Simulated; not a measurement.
# ZrCs2Cl6, a composed functional: a self-consistent calculation at fixed positions

Program: an electronic-structure code (development build), plane waves with its own PAW datasets. The cell is strained, with displaced atoms. It was generated, and needn't be a real material.

## Input

Lengths are in Å, energies in eV and positions fractional. Keys for the starting density, mixing and convergence are left out.

```yaml
crystal:
  lattice:
    - [-0.213246, 5.220467, 5.116592]
    - [4.957947, -0.083939, 4.987285]
    - [5.058727, 5.19194, -0.18472]
  atoms:
    - { symbol: Zr, position: [0.004955, 0.016826, 0.982656] }
    - { symbol: Cs, position: [0.238989, 0.243944, 0.239593] }
    - { symbol: Cs, position: [0.783237, 0.755247, 0.722728] }
    - { symbol: Cl, position: [0.747173, 0.250216, 0.247516] }
    - { symbol: Cl, position: [0.243505, 0.766433, 0.221597] }
    - { symbol: Cl, position: [0.273635, 0.718298, 0.745077] }
    - { symbol: Cl, position: [0.757882, 0.254705, 0.748369] }
    - { symbol: Cl, position: [0.272753, 0.235268, 0.719905] }
    - { symbol: Cl, position: [0.776559, 0.747595, 0.267736] }
kpoints:
  mp_grid: { grid: [2, 2, 2], shift: [0, 0, 0] }
magnetization:
  spin_polarized: false
scf:
  occupations: { method: methfessel_paxton, width: 0.0153 }
hamiltonian:
  pseudopotentials: { kind: paw }
  xc:
    exchange: hjs_pbesol
    correlation: pbesol
    exx: { coeff: 0.159, omega: 0.284 }
basis:
  ecutwfc: 420
```

## Result

The hybrid ran on the mesh above. Its free energy and density were then corrected to a 3×3×3 mesh, by adding the change that a PBEsol run showed between the two meshes.

- Free energy: -21752.5037 eV per cell, -2416.9449 eV per atom (its zero depends on the PAW datasets)
- Valence electrons: 72
- k-points at the start of the run: 8
- Spin: not polarised

Electrons near each atom are the smooth valence density's integral over a sphere (radii in Å: Zr 1.40, Cs 1.40, Cl 1.28). The spheres may overlap, only waves up to 11 Å⁻¹ are summed, and the values aren't ionic charges.

| Atom | Electrons |
|---|---|
| Zr 1 | 9.71 |
| Cs 2 | 6.68 |
| Cs 3 | 6.68 |
| Cl 4 | 6.20 |
| Cl 5 | 6.22 |
| Cl 6 | 6.17 |
| Cl 7 | 6.21 |
| Cl 8 | 6.20 |
| Cl 9 | 6.21 |

Long-wave Fourier components of the smooth valence density, as the integral over the cell of the density times exp(-iG·r), in electrons:

| h k l | d, Å | Re | Im |
|---|---|---|---|
| 1 0 0 | 6.111 | 11.0 | -0.42 |
| 0 0 1 | 6.067 | 7.87 | 0.95 |
| 0 1 0 | 5.905 | 9.52 | -0.99 |
| 1 1 1 | 5.779 | 10.9 | -0.42 |
| 1 0 1 | 5.247 | 8.14 | -2.69 |
| 1 1 0 | 5.137 | 8.32 | 0.29 |
| 0 1 1 | 5.107 | 8.06 | -1.45 |
| 1 0 -1 | 3.738 | 6.39 | -0.91 |
| 1 -1 0 | 3.701 | 6.48 | -1.03 |
| 0 1 -1 | 3.692 | 6.37 | -0.50 |
| 2 1 1 | 3.649 | 6.60 | 1.05 |
| 1 1 2 | 3.620 | 5.86 | 0.01 |
| 1 2 1 | 3.515 | 6.31 | -2.14 |
| 2 0 1 | 3.178 | 3.30 | -0.07 |

This state isn't known to be the ground state.
